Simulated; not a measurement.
# Cd4Pr2, PBE: a self-consistent calculation at fixed positions

Program: an electronic-structure code (development build), plane waves with its own PAW datasets. The cell matches entry 1524582 of the Crystallography Open Database, at 1.039 times its volume per atom.

## Input

Lengths are in Å, energies in eV and positions fractional. Keys for the starting density, mixing and convergence are left out.

```yaml
crystal:
  lattice:
    - [5.10733184, 0.0, 0.0]
    - [-2.55366592, 4.42308306, 0.0]
    - [0.0, 0.0, 6.97789339]
  atoms:
    - { symbol: Cd, position: [0.3333, 0.6667, 0.215] }
    - { symbol: Cd, position: [0.3333, 0.6667, 0.715] }
    - { symbol: Cd, position: [0.6667, 0.3333, 0.285] }
    - { symbol: Cd, position: [0.6667, 0.3333, 0.785] }
    - { symbol: Pr, position: [0.0, 0.0, 0.0] }
    - { symbol: Pr, position: [0.0, 0.0, 0.5] }
kpoints:
  mp_grid: { grid: [4, 4, 3], shift: [0.0, 0.0, 0.5] }
magnetization:
  spin_polarized: true
scf:
  occupations: { method: fermi_dirac, width: 0.1241 }
hamiltonian:
  pseudopotentials: { kind: paw }
  xc: pbe
basis:
  ecutwfc: 420
```

## Result

- Free energy: -46889.0141 eV per cell, -7814.8357 eV per atom (its zero depends on the PAW datasets)
- Energy extrapolated to zero smearing: -46888.7087 eV per cell
- Valence electrons: 106
- k-points at the start of the run: 17
- Spin: collinear
- Total spin moment of the cell: about 5.2 μB

Electrons near each atom are the smooth valence density's integral over a sphere (radii in Å: Cd 1.40, Pr 1.40). The spheres may overlap, only waves up to 11 Å⁻¹ are summed, and the values aren't ionic charges. The spin moments are the program's own, from other spheres that don't overlap.

| Atom | Electrons | Spin moment, μB |
|---|---|---|
| Cd 1 | 18.78 | 0.01 |
| Cd 2 | 18.78 | 0.01 |
| Cd 3 | 18.78 | 0.01 |
| Cd 4 | 18.78 | 0.01 |
| Pr 5 | 10.45 | 2.36 |
| Pr 6 | 10.45 | 2.36 |

Long-wave Fourier components of the smooth valence density, as its integral over the cell times exp(-iG·r), in electrons:

| h k l | d, Å | Re | Im |
|---|---|---|---|
| 0 1 0 | 4.423 | -15.9 | 0.00 |
| 1 0 0 | 4.423 | -15.9 | 0.00 |
| 1 -1 0 | 4.423 | -15.9 | 0.00 |
| 0 0 2 | 3.489 | -39.9 | 0.00 |
| 0 1 2 | 2.739 | 51.1 | 0.00 |
| 0 1 -2 | 2.739 | 14.0 | 0.00 |
| 1 0 2 | 2.739 | 14.0 | 0.00 |
| 1 0 -2 | 2.739 | 51.1 | 0.00 |
| 1 -1 2 | 2.739 | 51.1 | 0.00 |
| 1 -1 -2 | 2.739 | 14.0 | 0.00 |
| 1 1 0 | 2.554 | 56.1 | 0.00 |
| 2 -1 0 | 2.554 | 56.1 | 0.00 |
| 1 -2 0 | 2.554 | 56.1 | 0.00 |
| 0 2 0 | 2.212 | -14.0 | 0.00 |

This state isn't known to be the ground state. An open f shell has many self-consistent states, and a run often ends in a higher one.
